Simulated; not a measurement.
# La3In2O10, r2SCAN: a self-consistent calculation at fixed positions

Program: an electronic-structure code (development build), plane waves with its own PAW datasets. The cell is a known structure type with other elements put in, at an estimated volume. It was generated, and needn't be a real material.

## Input

Lengths are in Å, energies in eV and positions fractional. Keys for the starting density, mixing and convergence are left out.

```yaml
crystal:
  lattice:
    - [4.130823, 4.157975, 0.0]
    - [4.130823, -4.157975, 0.0]
    - [3.161628, 0.0, -6.551816]
  atoms:
    - { symbol: La, position: [0.5, 0.5, 0.0] }
    - { symbol: La, position: [0.24319, 0.75681, 0.5] }
    - { symbol: La, position: [0.75681, 0.24319, 0.5] }
    - { symbol: In, position: [0.13397, 0.13397, 0.82162] }
    - { symbol: In, position: [0.86603, 0.86603, 0.17838] }
    - { symbol: O, position: [0.86059, 0.86059, 0.8941] }
    - { symbol: O, position: [0.13941, 0.13941, 0.1059] }
    - { symbol: O, position: [0.37728, 0.90258, 0.78779] }
    - { symbol: O, position: [0.09742, 0.62272, 0.21221] }
    - { symbol: O, position: [0.62272, 0.09742, 0.21221] }
    - { symbol: O, position: [0.90258, 0.37728, 0.78779] }
    - { symbol: O, position: [0.40242, 0.40242, 0.71862] }
    - { symbol: O, position: [0.59758, 0.59758, 0.28138] }
    - { symbol: O, position: [0.17857, 0.17857, 0.52311] }
    - { symbol: O, position: [0.82143, 0.82143, 0.47689] }
kpoints:
  mp_grid: { grid: [3, 3, 3], shift: [0.5, 0.5, 0.5] }
magnetization:
  spin_polarized: false
scf:
  occupations: { method: cold, width: 0.0263 }
  lower_state_search: "off"
hamiltonian:
  pseudopotentials: { kind: paw }
  xc: r2scan
basis:
  ecutwfc: 500
```

## Result

- Free energy: -35704.9100 eV per cell, -2380.3273 eV per atom (its zero depends on the PAW datasets)
- Energy extrapolated to zero smearing: -35704.9096 eV per cell
- Valence electrons: 119
- k-points at the start of the run: 10
- Spin: not polarised

Electrons near each atom are the smooth valence density's integral over a sphere (radii in Å: La 1.40, In 1.40, O 0.95). The spheres may overlap, only waves up to 11 Å⁻¹ are summed, and the values aren't ionic charges.

| Atom | Electrons |
|---|---|
| La 1 | 8.01 |
| La 2 | 8.01 |
| La 3 | 8.01 |
| In 4 | 12.34 |
| In 5 | 12.34 |
| O 6 | 5.59 |
| O 7 | 5.59 |
| O 8 | 5.58 |
| O 9 | 5.58 |
| O 10 | 5.58 |
| O 11 | 5.58 |
| O 12 | 5.66 |
| O 13 | 5.66 |
| O 14 | 5.58 |
| O 15 | 5.58 |

Long-wave Fourier components of the smooth valence density, as its integral over the cell times exp(-iG·r), in electrons:

| h k l | d, Å | Re | Im |
|---|---|---|---|
| 0 0 1 | 6.552 | 2.15 | 0.00 |
| 0 1 0 | 5.545 | 11.1 | 0.00 |
| 1 0 0 | 5.545 | 11.1 | 0.00 |
| 0 1 1 | 5.131 | 18.6 | 0.00 |
| 1 0 1 | 5.131 | 18.6 | 0.00 |
| 1 -1 0 | 4.158 | 23.2 | 0.00 |
| 1 1 1 | 4.086 | 18.1 | 0.00 |
| 1 1 0 | 3.720 | 5.78 | 0.00 |
| 0 1 -1 | 3.685 | -13.3 | 0.00 |
| 1 0 -1 | 3.685 | -13.3 | 0.00 |
| 1 -1 1 | 3.511 | 13.7 | 0.00 |
| 1 -1 -1 | 3.511 | 13.7 | 0.00 |
| 0 1 2 | 3.333 | -0.81 | 0.00 |
| 1 0 2 | 3.333 | -0.81 | 0.00 |

This state isn't known to be the ground state.
